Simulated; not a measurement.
# F4PrBrBi2, PBE +U: a self-consistent calculation at fixed positions

Program: an electronic-structure code (development build), plane waves with its own PAW datasets. The cell is a known structure type with other elements put in, at an estimated volume. It was generated, and needn't be a real material.

## Input

Lengths are in Å, energies in eV and positions fractional. Keys for the starting density, mixing and convergence are left out.

```yaml
crystal:
  lattice:
    - [4.02854639, 0.0, 0.0]
    - [0.0, 4.02854639, 0.0]
    - [0.0, 0.0, 9.25504656]
  atoms:
    - { symbol: F, position: [0.5, 0.0, 0.839] }
    - { symbol: F, position: [0.0, 0.5, 0.839] }
    - { symbol: F, position: [0.5, 0.0, 0.161] }
    - { symbol: F, position: [0.0, 0.5, 0.161] }
    - { symbol: Pr, position: [0.0, 0.0, 0.0] }
    - { symbol: Br, position: [0.0, 0.0, 0.5] }
    - { symbol: Bi, position: [0.5, 0.5, 0.7151] }
    - { symbol: Bi, position: [0.5, 0.5, 0.2849] }
kpoints:
  mp_grid: { grid: [5, 5, 2], shift: [0.0, 0.0, 0.5] }
magnetization:
  spin_polarized: false
scf:
  occupations: { method: cold, width: 0.1716 }
hamiltonian:
  pseudopotentials: { kind: paw }
  xc: pbe
  hubbard:
    projectors: all-electron-ortho-atomic
    sites: [{ species: Pr, l: f, u_eff: 6.31 }]
basis:
  ecutwfc: 420
```

## Result

- Free energy: -37743.8294 eV per cell, -4717.9787 eV per atom (its zero depends on the PAW datasets)
- Energy extrapolated to zero smearing: -37743.8221 eV per cell
- Valence electrons: 78
- k-points at the start of the run: 25 (the crystal's symmetry wasn't imposed)
- Spin: not polarised

Electrons near each atom are the smooth valence density's integral over a sphere (radii in Å: F 0.96, Pr 1.40, Br 1.40, Bi 1.40). The spheres may overlap, only waves up to 11 Å⁻¹ are summed, and the values aren't ionic charges.

| Atom | Electrons |
|---|---|
| F 1 | 6.74 |
| F 2 | 6.74 |
| F 3 | 6.74 |
| F 4 | 6.74 |
| Pr 5 | 10.29 |
| Br 6 | 5.99 |
| Bi 7 | 12.72 |
| Bi 8 | 12.72 |

Eigenvalues of the Hubbard occupation matrices (for one spin):

- Pr 5 4f: 0.00 0.00 0.01 0.01 0.02 0.03 1.00

Long-wave Fourier components of the smooth valence density, as its integral over the cell times exp(-iG·r), in electrons:

| h k l | d, Å | Re | Im |
|---|---|---|---|
| 0 0 1 | 9.255 | 13.6 | 0.00 |
| 0 0 2 | 4.628 | -17.2 | 0.00 |
| 0 1 0 | 4.029 | -8.42 | 0.00 |
| 1 0 0 | 4.029 | -8.42 | 0.00 |
| 0 1 1 | 3.694 | 7.23 | 0.00 |
| 0 1 -1 | 3.694 | 7.23 | 0.00 |
| 1 0 1 | 3.694 | 7.23 | 0.00 |
| 1 0 -1 | 3.694 | 7.23 | 0.00 |
| 0 0 3 | 3.085 | -9.22 | 0.00 |
| 0 1 2 | 3.038 | 22.9 | 0.00 |
| 0 1 -2 | 3.038 | 22.9 | 0.00 |
| 1 0 2 | 3.038 | 22.9 | 0.00 |
| 1 0 -2 | 3.038 | 22.9 | 0.00 |
| 1 1 0 | 2.849 | 1.55 | 0.00 |

This state isn't known to be the ground state.
